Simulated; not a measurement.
# K4I3Br, a composed functional: a self-consistent calculation at fixed positions

Program: an electronic-structure code (development build), plane waves with its own PAW datasets. The cell is a known structure type with other elements put in, then strained and with its atoms displaced. It was generated, and needn't be a real material.

## Input

Lengths are in Å, energies in eV and positions fractional. Keys for the starting density, mixing and convergence are left out.

```yaml
crystal:
  lattice:
    - [7.050813, 0.084657, -0.083514]
    - [0.084657, 7.268978, -0.025487]
    - [-0.083514, -0.025487, 6.814865]
  atoms:
    - { symbol: K, position: [0.011849, 0.944812, 0.976636] }
    - { symbol: K, position: [0.50999, 0.495744, 0.07086] }
    - { symbol: K, position: [0.53662, 0.971961, 0.521933] }
    - { symbol: K, position: [0.973521, 0.500301, 0.485354] }
    - { symbol: I, position: [0.977883, 0.489126, 0.971166] }
    - { symbol: I, position: [0.976767, 0.967841, 0.505765] }
    - { symbol: I, position: [0.548115, 0.029162, 0.048056] }
    - { symbol: Br, position: [0.505326, 0.525639, 0.489212] }
kpoints:
  mp_grid: { grid: [3, 3, 3], shift: [0.5, 0.0, 0.0] }
magnetization:
  spin_polarized: false
scf:
  occupations: { method: fermi_dirac }
  lower_state_search: "off"
hamiltonian:
  pseudopotentials: { kind: paw }
  xc: { exchange: { slater: 0.39, rpw86: 0.61 }, correlation: pbesol }
basis:
  ecutwfc: 420
```

## Result

- Free energy: -31293.8566 eV per cell, -3911.7321 eV per atom (its zero depends on the PAW datasets)
- Energy extrapolated to zero smearing: -31293.8566 eV per cell
- Valence electrons: 94
- k-points at the start of the run: 14
- Spin: not polarised

Electrons near each atom are the smooth valence density's integral over a sphere (radii in Å: K 1.40, I 1.40, Br 1.40). The spheres may overlap, only waves up to 11 Å⁻¹ are summed, and the values aren't ionic charges.

| Atom | Electrons |
|---|---|
| K 1 | 7.83 |
| K 2 | 7.85 |
| K 3 | 7.84 |
| K 4 | 7.82 |
| I 5 | 15.12 |
| I 6 | 15.13 |
| I 7 | 15.12 |
| Br 8 | 6.07 |

Long-wave Fourier components of the smooth valence density, as its integral over the cell times exp(-iG·r), in electrons:

| h k l | d, Å | Re | Im |
|---|---|---|---|
| 0 1 0 | 7.267 | 8.26 | 4.07 |
| 1 0 0 | 7.048 | 9.73 | 12.2 |
| 0 0 1 | 6.813 | 7.57 | -3.49 |
| 1 1 0 | 5.120 | -7.89 | 8.31 |
| 1 -1 0 | 5.001 | -8.55 | -1.33 |
| 0 1 -1 | 4.987 | -7.49 | -5.86 |
| 1 0 -1 | 4.958 | -8.12 | -8.89 |
| 0 1 1 | 4.954 | -9.90 | -6.28 |
| 1 0 1 | 4.841 | -6.16 | 10.5 |
| 1 1 -1 | 4.137 | -16.7 | 2.70 |
| 1 -1 -1 | 4.055 | -18.5 | -3.30 |
| 1 1 1 | 4.050 | -13.5 | 0.91 |
| 1 -1 1 | 4.008 | -17.6 | -4.19 |
| 0 2 0 | 3.634 | 58.8 | 6.81 |

This state isn't known to be the ground state.
